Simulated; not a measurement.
# Be2Au2Rb2, a composed functional: a self-consistent calculation at fixed positions

Program: an electronic-structure code (development build), plane waves with its own PAW datasets. The cell is a known structure type with other elements put in, at an estimated volume. It was generated, and needn't be a real material.

## Input

Lengths are in Å, energies in eV and positions fractional. Keys for the starting density, mixing and convergence are left out.

```yaml
crystal:
  lattice:
    - [5.341708, 0.0, 0.0]
    - [0.0, 4.569608, 0.0]
    - [0.0, 0.0, 6.48366]
  atoms:
    - { symbol: Be, position: [0.25, 0.0, 0.2965] }
    - { symbol: Be, position: [0.75, 0.0, 0.7035] }
    - { symbol: Au, position: [0.0, 0.0, 0.0] }
    - { symbol: Au, position: [0.5, 0.0, 0.0] }
    - { symbol: Rb, position: [0.25, 0.5, 0.7073] }
    - { symbol: Rb, position: [0.75, 0.5, 0.2927] }
kpoints:
  mp_grid: { grid: [4, 4, 3], shift: [0.0, 0.0, 0.5] }
magnetization:
  spin_polarized: false
scf:
  occupations: { method: fermi_dirac }
  lower_state_search: "off"
hamiltonian:
  pseudopotentials: { kind: paw }
  xc:
    exchange: { pbe: { weight: 1.0, kappa: 1.017, mu: 0.2193 } }
    correlation: pbe
basis:
  ecutwfc: 420
```

## Result

- Free energy: -33033.3808 eV per cell, -5505.5635 eV per atom (its zero depends on the PAW datasets)
- Energy extrapolated to zero smearing: -33033.3422 eV per cell
- Valence electrons: 60
- k-points at the start of the run: 18
- Spin: not polarised

Electrons near each atom are the smooth valence density's integral over a sphere (radii in Å: Be 1.31, Au 1.40, Rb 1.40). The spheres may overlap, only waves up to 11 Å⁻¹ are summed, and the values aren't ionic charges.

| Atom | Electrons |
|---|---|
| Be 1 | 1.61 |
| Be 2 | 1.61 |
| Au 3 | 17.98 |
| Au 4 | 17.98 |
| Rb 5 | 7.51 |
| Rb 6 | 7.51 |

Long-wave Fourier components of the smooth valence density, as its integral over the cell times exp(-iG·r), in electrons:

| h k l | d, Å | Re | Im |
|---|---|---|---|
| 0 0 1 | 6.484 | 29.3 | 0.00 |
| 0 1 0 | 4.570 | 20.7 | 0.00 |
| 1 0 1 | 4.123 | 9.24 | 0.00 |
| 1 0 -1 | 4.123 | -9.24 | 0.00 |
| 0 1 1 | 3.735 | 29.7 | 0.00 |
| 0 1 -1 | 3.735 | 29.7 | 0.00 |
| 0 0 2 | 3.242 | 16.1 | 0.00 |
| 1 1 1 | 3.061 | -9.21 | 0.00 |
| 1 1 -1 | 3.061 | 9.21 | 0.00 |
| 1 -1 1 | 3.061 | -9.21 | 0.00 |
| 1 -1 -1 | 3.061 | 9.21 | 0.00 |
| 1 0 2 | 2.771 | -3.60 | 0.00 |
| 1 0 -2 | 2.771 | 3.60 | 0.00 |
| 2 0 0 | 2.671 | 13.2 | 0.00 |

This state isn't known to be the ground state.
